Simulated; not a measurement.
# Be2Li2Sb2I, PBE: a self-consistent calculation at fixed positions

Program: an electronic-structure code (development build), plane waves with its own PAW datasets. The cell is a crystal's, with a point defect. It was generated, and needn't be a real material.

## Input

Lengths are in Å, energies in eV and positions fractional. Keys for the starting density, mixing and convergence are left out.

```yaml
crystal:
  lattice:
    - [4.705851, 0.006098, -0.009928]
    - [-2.347644, 4.078159, 0.01123]
    - [-0.016106, 0.011738, 7.611326]
  atoms:
    - { symbol: Be, position: [0.388025, 0.681208, 0.985151] }
    - { symbol: Be, position: [0.665847, 0.339505, 0.519471] }
    - { symbol: Li, position: [0.981426, 0.016184, 0.1726] }
    - { symbol: Li, position: [0.963334, 0.984611, 0.649567] }
    - { symbol: Sb, position: [0.349599, 0.664912, 0.391081] }
    - { symbol: Sb, position: [0.641452, 0.337229, 0.875501] }
    - { symbol: I, position: [0.163111, 0.578634, 0.74343] }
kpoints:
  mp_grid: { grid: [5, 5, 3], shift: [0.0, 0.0, 0.0] }
magnetization:
  spin_polarized: false
scf:
  occupations: { method: fermi_dirac }
  lower_state_search: "off"
hamiltonian:
  pseudopotentials: { kind: paw }
  xc: pbe
basis:
  ecutwfc: 420
```

## Result

- Free energy: -21070.4696 eV per cell, -3010.0671 eV per atom (its zero depends on the PAW datasets)
- Energy extrapolated to zero smearing: -21070.4176 eV per cell
- Valence electrons: 57
- k-points at the start of the run: 38
- Spin: not polarised

Electrons near each atom are the smooth valence density's integral over a sphere (radii in Å: Be 1.31, Li 1.40, Sb 1.40, I 1.40). The spheres may overlap, only waves up to 11 Å⁻¹ are summed, and the values aren't ionic charges.

| Atom | Electrons |
|---|---|
| Be 1 | 2.04 |
| Be 2 | 1.48 |
| Li 3 | 2.39 |
| Li 4 | 2.78 |
| Sb 5 | 13.09 |
| Sb 6 | 13.42 |
| I 7 | 15.63 |

Long-wave Fourier components of the smooth valence density, as its integral over the cell times exp(-iG·r), in electrons:

| h k l | d, Å | Re | Im |
|---|---|---|---|
| 0 0 1 | 7.611 | -1.85 | 16.5 |
| 1 0 0 | 4.081 | -4.05 | -10.1 |
| 0 1 0 | 4.081 | -19.0 | 6.07 |
| 1 -1 0 | 4.072 | -15.3 | 6.90 |
| 0 0 2 | 3.806 | -9.75 | 16.2 |
| 0 1 1 | 3.601 | 6.37 | -22.8 |
| 1 0 -1 | 3.600 | 0.39 | 6.11 |
| 1 -1 -1 | 3.598 | -6.00 | -2.76 |
| 1 0 1 | 3.594 | -1.78 | 16.0 |
| 0 1 -1 | 3.592 | -5.39 | -1.15 |
| 1 -1 1 | 3.583 | 8.02 | -22.6 |
| 1 -1 -2 | 2.788 | 4.68 | 5.00 |
| 0 1 2 | 2.788 | 5.81 | -13.8 |
| 1 0 -2 | 2.786 | -8.05 | 20.0 |

This state isn't known to be the ground state.
